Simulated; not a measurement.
# Ba4Mg8, r2SCAN: a self-consistent calculation at fixed positions

Program: an electronic-structure code (development build), plane waves with its own PAW datasets. The cell is strained, with displaced atoms. It was generated, and needn't be a real material.

## Input

Lengths are in Å, energies in eV and positions fractional. Keys for the starting density, mixing and convergence are left out.

```yaml
crystal:
  lattice:
    - [3.290203, 5.66703, 0.118056]
    - [-3.251952, 5.644945, 0.136078]
    - [-0.028647, 0.233223, 10.324713]
  atoms:
    - { symbol: Ba, position: [0.33742, 0.337978, 0.061331] }
    - { symbol: Ba, position: [0.665004, 0.671657, 0.557597] }
    - { symbol: Ba, position: [0.337895, 0.331792, 0.439643] }
    - { symbol: Ba, position: [0.664319, 0.672878, 0.947287] }
    - { symbol: Mg, position: [0.005859, 0.001743, 0.001454] }
    - { symbol: Mg, position: [0.995023, 0.002012, 0.500043] }
    - { symbol: Mg, position: [0.84149, 0.847082, 0.253936] }
    - { symbol: Mg, position: [0.162954, 0.666622, 0.751867] }
    - { symbol: Mg, position: [0.339656, 0.82928, 0.256374] }
    - { symbol: Mg, position: [0.151587, 0.17373, 0.748325] }
    - { symbol: Mg, position: [0.836386, 0.32357, 0.243742] }
    - { symbol: Mg, position: [0.684039, 0.155686, 0.752189] }
kpoints:
  mp_grid: { grid: [3, 3, 2], shift: [0.5, 0.0, 0.5] }
magnetization:
  spin_polarized: false
scf:
  occupations: { method: fermi_dirac, width: 0.0261 }
  lower_state_search: "off"
hamiltonian:
  pseudopotentials: { kind: paw }
  xc: r2scan
basis:
  ecutwfc: 500
```

## Result

- Free energy: -39270.0638 eV per cell, -3272.5053 eV per atom (its zero depends on the PAW datasets)
- Energy extrapolated to zero smearing: -39270.0478 eV per cell
- Valence electrons: 120
- k-points at the start of the run: 9
- Spin: not polarised

Electrons near each atom are the smooth valence density's integral over a sphere (radii in Å: Ba 1.40, Mg 1.40). The spheres may overlap, only waves up to 11 Å⁻¹ are summed, and the values aren't ionic charges.

| Atom | Electrons |
|---|---|
| Ba 1 | 7.39 |
| Ba 2 | 7.38 |
| Ba 3 | 7.39 |
| Ba 4 | 7.38 |
| Mg 5 | 8.86 |
| Mg 6 | 8.86 |
| Mg 7 | 8.85 |
| Mg 8 | 8.83 |
| Mg 9 | 8.84 |
| Mg 10 | 8.83 |
| Mg 11 | 8.85 |
| Mg 12 | 8.84 |

Long-wave Fourier components of the smooth valence density, as its integral over the cell times exp(-iG·r), in electrons:

| h k l | d, Å | Re | Im |
|---|---|---|---|
| 0 0 1 | 10.317 | -0.03 | -0.67 |
| 1 0 0 | 5.679 | 14.0 | 0.92 |
| 1 1 0 | 5.652 | 14.5 | 0.53 |
| 0 1 0 | 5.645 | 13.9 | -0.33 |
| 0 0 2 | 5.158 | -14.9 | 0.17 |
| 1 1 1 | 5.053 | -5.51 | -1.32 |
| 1 0 1 | 5.013 | 6.05 | 1.65 |
| 0 1 1 | 5.011 | 5.51 | -0.91 |
| 1 0 -1 | 4.939 | -5.77 | -1.72 |
| 0 1 -1 | 4.896 | -6.88 | -0.06 |
| 1 1 -1 | 4.865 | 6.38 | 0.42 |
| 1 1 2 | 3.898 | -1.91 | -0.80 |
| 0 1 2 | 3.861 | -1.52 | 1.63 |
| 1 0 2 | 3.852 | -0.73 | -0.92 |

This state isn't known to be the ground state.
